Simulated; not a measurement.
# I6Si2, r2SCAN: a self-consistent calculation at fixed positions

Program: an electronic-structure code (development build), plane waves with its own PAW datasets. The cell is strained, with displaced atoms. It was generated, and needn't be a real material.

## Input

Lengths are in Å, energies in eV and positions fractional. Keys for the starting density, mixing and convergence are left out.

```yaml
crystal:
  lattice:
    - [7.515078, 0.067528, -0.04302]
    - [-3.699058, 6.303031, -0.107138]
    - [-3.782496, 1.925009, 7.214414]
  atoms:
    - { symbol: I, position: [0.761723, 0.912503, 0.260655] }
    - { symbol: I, position: [0.092679, 0.590936, 0.258932] }
    - { symbol: I, position: [0.399274, 0.23386, 0.254134] }
    - { symbol: I, position: [0.243932, 0.098877, 0.732464] }
    - { symbol: I, position: [0.903606, 0.399658, 0.741162] }
    - { symbol: I, position: [0.597734, 0.764452, 0.744425] }
    - { symbol: Si, position: [0.059659, 0.950291, 0.159593] }
    - { symbol: Si, position: [0.953494, 0.055903, 0.844339] }
kpoints:
  mp_grid: { grid: [3, 3, 3], shift: [0.0, 0.0, 0.5] }
magnetization:
  spin_polarized: false
scf:
  occupations: { method: fermi_dirac }
  lower_state_search: "off"
hamiltonian:
  pseudopotentials: { kind: paw }
  xc: r2scan
basis:
  ecutwfc: 500
```

## Result

- Free energy: -46449.3366 eV per cell, -5806.1671 eV per atom (its zero depends on the PAW datasets)
- Energy extrapolated to zero smearing: -46449.3366 eV per cell
- Valence electrons: 110
- k-points at the start of the run: 14
- Spin: not polarised

Electrons near each atom are the smooth valence density's integral over a sphere (radii in Å: I 1.40, Si 1.40). The spheres may overlap, only waves up to 11 Å⁻¹ are summed, and the values aren't ionic charges.

| Atom | Electrons |
|---|---|
| I 1 | 15.05 |
| I 2 | 15.08 |
| I 3 | 15.13 |
| I 4 | 15.05 |
| I 5 | 15.10 |
| I 6 | 15.10 |
| Si 7 | 3.45 |
| Si 8 | 3.41 |

Long-wave Fourier components of the smooth valence density, as its integral over the cell times exp(-iG·r), in electrons:

| h k l | d, Å | Re | Im |
|---|---|---|---|
| 0 0 1 | 7.231 | -1.87 | -0.09 |
| 1 0 0 | 6.185 | 7.47 | -0.17 |
| 0 1 0 | 6.147 | 8.40 | -1.65 |
| 1 -1 -1 | 6.130 | 7.03 | -0.02 |
| 1 0 -1 | 5.662 | 7.62 | 1.30 |
| 1 -1 0 | 5.547 | 6.95 | 0.81 |
| 0 1 1 | 5.372 | 6.52 | -0.09 |
| 0 1 -1 | 4.206 | -2.88 | 0.52 |
| 1 -1 -2 | 4.118 | 0.66 | -0.07 |
| 1 0 1 | 4.105 | -3.51 | -0.34 |
| 2 -1 -1 | 3.757 | -31.5 | 0.14 |
| 1 1 0 | 3.709 | -33.0 | -0.16 |
| 1 0 -2 | 3.664 | 0.03 | -0.40 |
| 1 -2 -1 | 3.652 | -31.6 | 0.49 |

This state isn't known to be the ground state.
